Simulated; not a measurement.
# Ge2OK2Sn2, a composed functional: a self-consistent calculation at fixed positions

Program: an electronic-structure code (development build), plane waves with its own PAW datasets. The cell is a known structure type with other elements put in, at an estimated volume. It was generated, and needn't be a real material.

## Input

Lengths are in Å, energies in eV and positions fractional. Keys for the starting density, mixing and convergence are left out.

```yaml
crystal:
  lattice:
    - [2.822537, 4.888774, 0.0]
    - [-2.822537, 4.888774, 0.0]
    - [0.0, 0.0, 7.610321]
  atoms:
    - { symbol: Ge, position: [0.0, 0.0, 0.28] }
    - { symbol: Ge, position: [0.0, 0.0, 0.72] }
    - { symbol: O, position: [0.0, 0.0, 0.5] }
    - { symbol: K, position: [0.3333, 0.3334, 0.5] }
    - { symbol: K, position: [0.6667, 0.6666, 0.5] }
    - { symbol: Sn, position: [0.3333, 0.3334, 0.0] }
    - { symbol: Sn, position: [0.6667, 0.6666, 0.0] }
kpoints:
  mp_grid: { grid: [4, 4, 3], shift: [0.0, 0.0, 0.0] }
magnetization:
  spin_polarized: false
scf:
  occupations: { method: fermi_dirac, width: 0.044 }
  lower_state_search: "off"
hamiltonian:
  pseudopotentials: { kind: paw }
  xc: { exchange: { rpbe: 0.4, slater: 0.6 }, correlation: pbe }
basis:
  ecutwfc: 420
```

## Result

- Free energy: -23827.2610 eV per cell, -3403.8944 eV per atom (its zero depends on the PAW datasets)
- Energy extrapolated to zero smearing: -23827.2434 eV per cell
- Valence electrons: 80
- k-points at the start of the run: 14
- Spin: not polarised

Electrons near each atom are the smooth valence density's integral over a sphere (radii in Å: Ge 1.40, O 0.95, K 1.40, Sn 1.40). The spheres may overlap, only waves up to 11 Å⁻¹ are summed, and the values aren't ionic charges.

| Atom | Electrons |
|---|---|
| Ge 1 | 13.42 |
| Ge 2 | 13.42 |
| O 3 | 5.90 |
| K 4 | 7.85 |
| K 5 | 7.85 |
| Sn 6 | 11.97 |
| Sn 7 | 11.97 |

Long-wave Fourier components of the smooth valence density, as its integral over the cell times exp(-iG·r), in electrons:

| h k l | d, Å | Re | Im |
|---|---|---|---|
| 0 0 1 | 7.610 | -0.94 | 0.00 |
| 0 1 0 | 4.889 | 11.2 | 0.00 |
| 1 0 0 | 4.889 | 11.2 | 0.00 |
| 1 1 0 | 4.889 | 11.2 | 0.00 |
| 0 1 1 | 4.113 | -13.1 | 0.00 |
| 0 1 -1 | 4.113 | -13.1 | 0.00 |
| 1 0 1 | 4.113 | -13.1 | 0.00 |
| 1 0 -1 | 4.113 | -13.1 | 0.00 |
| 1 1 1 | 4.113 | -13.1 | 0.00 |
| 1 1 -1 | 4.113 | -13.1 | 0.00 |
| 0 0 2 | 3.805 | 15.6 | 0.00 |
| 0 1 2 | 3.003 | -26.5 | 0.00 |
| 0 1 -2 | 3.003 | -26.5 | 0.00 |
| 1 0 2 | 3.003 | -26.5 | 0.00 |

This state isn't known to be the ground state.
